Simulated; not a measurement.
# Br2F6Ge, r2SCAN: a self-consistent calculation at fixed positions

Program: an electronic-structure code (development build), plane waves with its own PAW datasets. The cell is a known structure type with other elements put in, at an estimated volume. It was generated, and needn't be a real material.

## Input

Lengths are in Å, energies in eV and positions fractional. Keys for the starting density, mixing and convergence are left out.

```yaml
crystal:
  lattice:
    - [5.526212, 0.0, 0.0]
    - [-2.763106, 4.785842, 0.0]
    - [0.0, 0.0, 4.548205]
  atoms:
    - { symbol: Br, position: [0.3333, 0.6667, 0.695] }
    - { symbol: Br, position: [0.6667, 0.3333, 0.305] }
    - { symbol: F, position: [0.144, 0.856, 0.213] }
    - { symbol: F, position: [0.144, 0.288, 0.213] }
    - { symbol: F, position: [0.712, 0.856, 0.213] }
    - { symbol: F, position: [0.856, 0.144, 0.787] }
    - { symbol: F, position: [0.288, 0.144, 0.787] }
    - { symbol: F, position: [0.856, 0.712, 0.787] }
    - { symbol: Ge, position: [0.0, 0.0, 0.0] }
kpoints:
  mp_grid: { grid: [4, 4, 4], shift: [0.0, 0.0, 0.0] }
magnetization:
  spin_polarized: false
scf:
  occupations: { method: fermi_dirac }
  lower_state_search: "off"
hamiltonian:
  pseudopotentials: { kind: paw }
  xc: r2scan
basis:
  ecutwfc: 500
```

## Result

- Free energy: -14739.4426 eV per cell, -1637.7158 eV per atom (its zero depends on the PAW datasets)
- Energy extrapolated to zero smearing: -14739.2250 eV per cell
- Valence electrons: 70
- k-points at the start of the run: 24
- Spin: not polarised

Electrons near each atom are the smooth valence density's integral over a sphere (radii in Å: Br 1.40, F 0.96, Ge 1.40). The spheres may overlap, only waves up to 11 Å⁻¹ are summed, and the values aren't ionic charges.

| Atom | Electrons |
|---|---|
| Br 1 | 5.50 |
| Br 2 | 5.50 |
| F 3 | 6.81 |
| F 4 | 6.81 |
| F 5 | 6.81 |
| F 6 | 6.81 |
| F 7 | 6.81 |
| F 8 | 6.81 |
| Ge 9 | 17.81 |

Long-wave Fourier components of the smooth valence density, as its integral over the cell times exp(-iG·r), in electrons:

| h k l | d, Å | Re | Im |
|---|---|---|---|
| 0 1 0 | 4.786 | 19.5 | 0.00 |
| 1 0 0 | 4.786 | 19.5 | 0.00 |
| 1 -1 0 | 4.786 | 19.5 | 0.00 |
| 0 0 1 | 4.548 | 17.0 | 0.00 |
| 0 1 1 | 3.297 | 15.2 | 0.00 |
| 0 1 -1 | 3.297 | 11.9 | 0.00 |
| 1 0 1 | 3.297 | 11.9 | 0.00 |
| 1 0 -1 | 3.297 | 15.2 | 0.00 |
| 1 -1 1 | 3.297 | 15.2 | 0.00 |
| 1 -1 -1 | 3.297 | 11.9 | 0.00 |
| 1 1 0 | 2.763 | 5.11 | 0.00 |
| 1 -2 0 | 2.763 | 5.11 | 0.00 |
| 2 -1 0 | 2.763 | 5.11 | 0.00 |
| 0 2 0 | 2.393 | -6.16 | 0.00 |

This state isn't known to be the ground state.
